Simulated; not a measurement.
# Rh2La3N3B2, a composed functional: a self-consistent calculation at fixed positions

Program: an electronic-structure code (development build), plane waves with its own PAW datasets. The cell is a known structure type with other elements put in, then strained and with its atoms displaced. It was generated, and needn't be a real material.

## Input

Lengths are in Å, energies in eV and positions fractional. Keys for the starting density, mixing and convergence are left out.

```yaml
crystal:
  lattice:
    - [0.012414, 3.770902, 0.013804]
    - [3.767973, 0.012414, -0.001787]
    - [1.895144, 1.85341, -10.396229]
  atoms:
    - { symbol: Rh, position: [0.254473, 0.76938, 0.488927] }
    - { symbol: Rh, position: [0.750385, 0.265305, 0.500581] }
    - { symbol: La, position: [0.633182, 0.655873, 0.745214] }
    - { symbol: La, position: [0.341927, 0.340664, 0.242968] }
    - { symbol: "N", position: [0.180875, 0.155694, 0.72573] }
    - { symbol: "N", position: [0.843336, 0.833093, 0.270836] }
    - { symbol: "N", position: [0.57801, 0.486791, 0.996145] }
    - { symbol: La, position: [0.972973, 0.007304, 0.012717] }
    - { symbol: B, position: [0.2618, 0.197146, 0.554576] }
    - { symbol: B, position: [0.772534, 0.782883, 0.438555] }
kpoints:
  mp_grid: { grid: [3, 3, 1], shift: [0, 0, 0] }
magnetization:
  spin_polarized: false
scf:
  occupations: { method: cold, width: 0.0727 }
hamiltonian:
  pseudopotentials: { kind: paw }
  xc: { exchange: pbe, correlation: pbe, exx: { coeff: 0.294 } }
basis:
  ecutwfc: 420
```

## Result

The hybrid ran on the mesh above. Its free energy and density were then corrected to a 5×5×2 mesh, by adding the change that a PBE run showed between the two meshes.

- Free energy: -33042.8251 eV per cell, -3304.2825 eV per atom (its zero depends on the PAW datasets)
- Valence electrons: 88
- k-points at the start of the run: 5
- Spin: not polarised

Electrons near each atom are the smooth valence density's integral over a sphere (radii in Å: Rh 1.40, La 1.40, N 1.02, B 1.15). The spheres may overlap, only waves up to 11 Å⁻¹ are summed, and the values aren't ionic charges.

| Atom | Electrons |
|---|---|
| Rh 1 | 17.34 |
| Rh 2 | 17.34 |
| La 3 | 8.18 |
| La 4 | 8.21 |
| N 5 | 4.78 |
| N 6 | 4.81 |
| N 7 | 4.81 |
| La 8 | 8.26 |
| B 9 | 3.81 |
| B 10 | 3.77 |

Long-wave Fourier components of the smooth valence density, as its integral over the cell times exp(-iG·r), in electrons:

| h k l | d, Å | Re | Im |
|---|---|---|---|
| 0 0 1 | 10.402 | -24.3 | -1.86 |
| 0 0 2 | 5.201 | 20.5 | -0.23 |
| 1 0 0 | 3.715 | -1.15 | 2.07 |
| 0 1 1 | 3.708 | -0.73 | -1.30 |
| 0 1 0 | 3.707 | 0.96 | -0.50 |
| 1 0 1 | 3.705 | 0.13 | 0.84 |
| 0 0 3 | 3.467 | -13.5 | -3.31 |
| 1 0 -1 | 3.323 | 1.58 | 4.11 |
| 0 1 2 | 3.312 | -2.49 | -1.43 |
| 0 1 -1 | 3.309 | -1.23 | -0.34 |
| 1 0 2 | 3.303 | 0.84 | 3.07 |
| 1 0 -2 | 2.804 | 3.11 | 2.95 |
| 0 1 3 | 2.794 | 5.85 | -0.87 |
| 0 1 -2 | 2.792 | 5.85 | -0.25 |

This state isn't known to be the ground state.
